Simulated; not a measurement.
# NiF2N2, r2SCAN +U: a self-consistent calculation at fixed positions

Program: an electronic-structure code (development build), plane waves with its own PAW datasets. The cell is a known structure type with other elements put in, then strained and with its atoms displaced. It was generated, and needn't be a real material.

## Input

Lengths are in Å, energies in eV and positions fractional. Keys for the starting density, mixing and convergence are left out.

```yaml
crystal:
  lattice:
    - [0.00155, 2.938325, -0.00182]
    - [2.937525, 0.00155, 0.000112]
    - [1.469347, 1.473044, -5.026318]
  atoms:
    - { symbol: Ni, position: [0.009601, 0.976638, 0.006413] }
    - { symbol: F, position: [0.275131, 0.336824, 0.303588] }
    - { symbol: F, position: [0.670315, 0.67577, 0.693877] }
    - { symbol: "N", position: [0.130736, 0.160178, 0.71043] }
    - { symbol: "N", position: [0.894597, 0.879222, 0.307837] }
kpoints:
  mp_grid: { grid: [6, 6, 4], shift: [0.0, 0.0, 0.0] }
magnetization:
  spin_polarized: true
scf:
  occupations: { method: gaussian, width: 0.0129 }
hamiltonian:
  pseudopotentials: { kind: paw }
  xc: r2scan
  hubbard:
    projectors: all-electron-ortho-atomic
    sites: [{ species: Ni, l: d, u: 6.49, j: 0.46 }]
basis:
  ecutwfc: 500
```

## Result

- Free energy: -8215.3994 eV per cell, -1643.0799 eV per atom (its zero depends on the PAW datasets)
- Energy extrapolated to zero smearing: -8215.3994 eV per cell
- Valence electrons: 42
- k-points at the start of the run: 76
- Spin: collinear
- Total spin moment of the cell: about 2.5 μB

Electrons near each atom are the smooth valence density's integral over a sphere (radii in Å: Ni 1.38, F 0.96, N 1.02). The spheres may overlap, only waves up to 11 Å⁻¹ are summed, and the values aren't ionic charges. The spin moments are the program's own, from other spheres that don't overlap.

| Atom | Electrons | Spin moment, μB |
|---|---|---|
| Ni 1 | 19.79 | -0.22 |
| F 2 | 6.63 | 0.25 |
| F 3 | 6.62 | 0.30 |
| N 4 | 4.90 | 0.66 |
| N 5 | 4.87 | 0.72 |

Eigenvalues of the Hubbard occupation matrices (spin up; spin down):

- Ni 1 3d: 0.62 0.73 0.83 0.99 1.00; 0.74 0.86 0.87 0.98 0.99

Long-wave Fourier components of the smooth valence density, as its integral over the cell times exp(-iG·r), in electrons:

| h k l | d, Å | Re | Im |
|---|---|---|---|
| 0 0 1 | 5.026 | 9.17 | -0.49 |
| 1 0 1 | 2.821 | 7.72 | -3.08 |
| 0 1 0 | 2.820 | 11.8 | 1.63 |
| 0 1 1 | 2.820 | 9.53 | 0.99 |
| 1 0 0 | 2.819 | 14.2 | -1.70 |
| 0 0 2 | 2.513 | 0.50 | -0.63 |
| 1 0 2 | 2.210 | 14.1 | 0.61 |
| 0 1 -1 | 2.209 | 15.5 | 1.95 |
| 0 1 2 | 2.209 | 15.2 | 1.53 |
| 1 0 -1 | 2.208 | 16.0 | 1.25 |
| 1 1 1 | 2.079 | 22.5 | 0.51 |
| 1 -1 0 | 2.076 | 22.7 | -0.33 |
| 1 1 2 | 1.921 | 8.71 | 0.63 |
| 1 1 0 | 1.920 | 4.88 | 0.30 |

This state isn't known to be the ground state.
